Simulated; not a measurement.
# Ta8V16, a composed functional: a self-consistent calculation at fixed positions

Program: an electronic-structure code (development build), plane waves with its own PAW datasets. The cell is disordered. It was generated, and needn't be a real material.

## Input

Lengths are in Å, energies in eV and positions fractional. Keys for the starting density, mixing and convergence are left out.

```yaml
crystal:
  lattice:
    - [6.489402, -0.332277, 0.405386]
    - [1.223153, 7.144293, -0.348444]
    - [0.175391, 0.298476, 8.207188]
  atoms:
    - { symbol: Ta, position: [0.076347, 0.68959, 0.723953] }
    - { symbol: Ta, position: [0.536369, 0.194831, 0.341223] }
    - { symbol: Ta, position: [0.920922, 0.962753, 0.044295] }
    - { symbol: Ta, position: [0.20075, 0.978152, 0.523141] }
    - { symbol: Ta, position: [0.628832, 0.524461, 0.858872] }
    - { symbol: Ta, position: [0.873946, 0.899062, 0.363499] }
    - { symbol: Ta, position: [0.391475, 0.868432, 0.78872] }
    - { symbol: Ta, position: [0.566333, 0.811328, 0.070011] }
    - { symbol: V, position: [0.838693, 0.157833, 0.584069] }
    - { symbol: V, position: [0.217409, 0.694721, 0.021704] }
    - { symbol: V, position: [0.981312, 0.511481, 0.182463] }
    - { symbol: V, position: [0.483538, 0.139843, 0.958462] }
    - { symbol: V, position: [0.446405, 0.512966, 0.205849] }
    - { symbol: V, position: [0.081344, 0.135453, 0.803165] }
    - { symbol: V, position: [0.747001, 0.299172, 0.084358] }
    - { symbol: V, position: [0.434172, 0.54209, 0.596889] }
    - { symbol: V, position: [0.138748, 0.340701, 0.565349] }
    - { symbol: V, position: [0.775134, 0.455663, 0.440082] }
    - { symbol: V, position: [0.462504, 0.174483, 0.654378] }
    - { symbol: V, position: [0.157821, 0.632049, 0.411477] }
    - { symbol: V, position: [0.514483, 0.777458, 0.379967] }
    - { symbol: V, position: [0.721074, 0.738828, 0.617573] }
    - { symbol: V, position: [0.205514, 0.208908, 0.184843] }
    - { symbol: V, position: [0.269314, 0.406959, 0.850812] }
kpoints:
  mp_grid: { grid: [3, 3, 3], shift: [0.5, 0.0, 0.0] }
magnetization:
  spin_polarized: false
scf:
  occupations: { method: methfessel_paxton, width: 0.0391 }
  lower_state_search: "off"
hamiltonian:
  pseudopotentials: { kind: paw }
  xc:
    exchange: { pbe: { weight: 1.0, kappa: 0.867, mu: 0.2741 } }
    correlation: lda
basis:
  ecutwfc: 420
```

## Result

- Free energy: -128006.7558 eV per cell, -5333.6148 eV per atom (its zero depends on the PAW datasets)
- Energy extrapolated to zero smearing: -128006.7557 eV per cell
- Valence electrons: 312
- k-points at the start of the run: 14
- Spin: not polarised

Electrons near each atom are the smooth valence density's integral over a sphere (radii in Å: Ta 1.40, V 1.40). The spheres may overlap, only waves up to 11 Å⁻¹ are summed, and the values aren't ionic charges.

| Atom | Electrons |
|---|---|
| Ta 1 | 11.59 |
| Ta 2 | 11.42 |
| Ta 3 | 11.46 |
| Ta 4 | 11.72 |
| Ta 5 | 11.44 |
| Ta 6 | 11.57 |
| Ta 7 | 11.87 |
| Ta 8 | 11.64 |
| V 9 | 12.59 |
| V 10 | 12.71 |
| V 11 | 12.38 |
| V 12 | 12.60 |
| V 13 | 12.59 |
| V 14 | 12.58 |
| V 15 | 12.57 |
| V 16 | 12.84 |
| V 17 | 12.65 |
| V 18 | 12.45 |
| V 19 | 12.78 |
| V 20 | 12.73 |
| V 21 | 12.69 |
| V 22 | 12.75 |
| V 23 | 12.16 |
| V 24 | 12.75 |

Long-wave Fourier components of the smooth valence density, as its integral over the cell times exp(-iG·r), in electrons:

| h k l | d, Å | Re | Im |
|---|---|---|---|
| 0 0 1 | 8.186 | -14.8 | 6.47 |
| 0 1 0 | 7.207 | -15.2 | -1.32 |
| 1 0 0 | 6.445 | -17.3 | -18.7 |
| 0 1 -1 | 5.459 | -0.09 | -15.1 |
| 0 1 1 | 5.361 | 7.99 | 3.92 |
| 1 0 1 | 5.282 | 11.5 | -9.35 |
| 1 1 0 | 5.107 | 5.03 | 3.52 |
| 1 0 -1 | 4.871 | -26.4 | -2.14 |
| 1 -1 0 | 4.550 | 5.77 | 8.89 |
| 1 1 1 | 4.440 | 11.3 | 3.54 |
| 1 1 -1 | 4.233 | -2.21 | 6.39 |
| 1 -1 1 | 4.101 | -2.97 | 10.2 |
| 0 0 2 | 4.093 | 14.2 | -17.3 |
| 1 -1 -1 | 3.863 | -7.81 | -12.4 |

This state isn't known to be the ground state.
